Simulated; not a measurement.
# Al2Sb2CuHg2Ti, a composed functional: a self-consistent calculation at fixed positions

Program: an electronic-structure code (development build), plane waves with its own PAW datasets. The cell is a stack of two films. It was generated, and needn't be a real material.

## Input

Lengths are in Å, energies in eV and positions fractional. Keys for the starting density, mixing and convergence are left out.

```yaml
crystal:
  lattice:
    - [4.195955, -0.000399, 0.006899]
    - [0.000399, -4.18834, 0.009026]
    - [0.015113, -0.019772, 9.209602]
  atoms:
    - { symbol: Al, position: [0.993948, 0.539677, 0.235738] }
    - { symbol: Al, position: [0.584612, 0.006131, 0.581929] }
    - { symbol: Sb, position: [0.537695, 0.49102, 0.102841] }
    - { symbol: Sb, position: [0.060931, 0.001681, 0.403217] }
    - { symbol: Cu, position: [0.919672, 0.477644, 0.912103] }
    - { symbol: Hg, position: [0.485176, 0.470354, 0.725567] }
    - { symbol: Hg, position: [0.410239, 0.963205, 0.922684] }
    - { symbol: Ti, position: [0.920946, 0.03052, 0.752947] }
kpoints:
  mp_grid: { grid: [4, 4, 2], shift: [0.0, 0.0, 0.0] }
magnetization:
  spin_polarized: false
scf:
  occupations: { method: fermi_dirac, width: 0.0126 }
  lower_state_search: "off"
hamiltonian:
  pseudopotentials: { kind: paw }
  xc: { exchange: { rpbe: 0.52, b88: 0.48 }, correlation: pbe }
basis:
  ecutwfc: 420
```

## Result

- Free energy: -50891.2058 eV per cell, -6361.4007 eV per atom (its zero depends on the PAW datasets)
- Energy extrapolated to zero smearing: -50891.2038 eV per cell
- Valence electrons: 107
- k-points at the start of the run: 20
- Spin: not polarised

Electrons near each atom are the smooth valence density's integral over a sphere (radii in Å: Al 1.40, Sb 1.40, Cu 1.40, Hg 1.40, Ti 1.40). The spheres may overlap, only waves up to 11 Å⁻¹ are summed, and the values aren't ionic charges.

| Atom | Electrons |
|---|---|
| Al 1 | 2.45 |
| Al 2 | 2.71 |
| Sb 3 | 13.55 |
| Sb 4 | 13.31 |
| Cu 5 | 18.88 |
| Hg 6 | 19.00 |
| Hg 7 | 18.93 |
| Ti 8 | 11.32 |

Long-wave Fourier components of the smooth valence density, as its integral over the cell times exp(-iG·r), in electrons:

| h k l | d, Å | Re | Im |
|---|---|---|---|
| 0 0 1 | 9.210 | 27.4 | 30.7 |
| 0 0 2 | 4.605 | -1.68 | 22.0 |
| 1 0 0 | 4.196 | -6.42 | 1.81 |
| 0 1 0 | 4.188 | -7.38 | -3.87 |
| 1 0 1 | 3.823 | -16.3 | -1.68 |
| 0 1 1 | 3.819 | -12.7 | -4.42 |
| 1 0 -1 | 3.814 | -7.86 | 10.9 |
| 0 1 -1 | 3.806 | -20.3 | 6.70 |
| 1 0 2 | 3.107 | 9.49 | 20.0 |
| 0 1 2 | 3.105 | 4.99 | 22.5 |
| 1 0 -2 | 3.096 | 0.62 | -27.3 |
| 0 1 -2 | 3.092 | 8.23 | -14.2 |
| 0 0 3 | 3.070 | 4.33 | -7.68 |
| 1 1 0 | 2.965 | 14.5 | -16.5 |

This state isn't known to be the ground state.
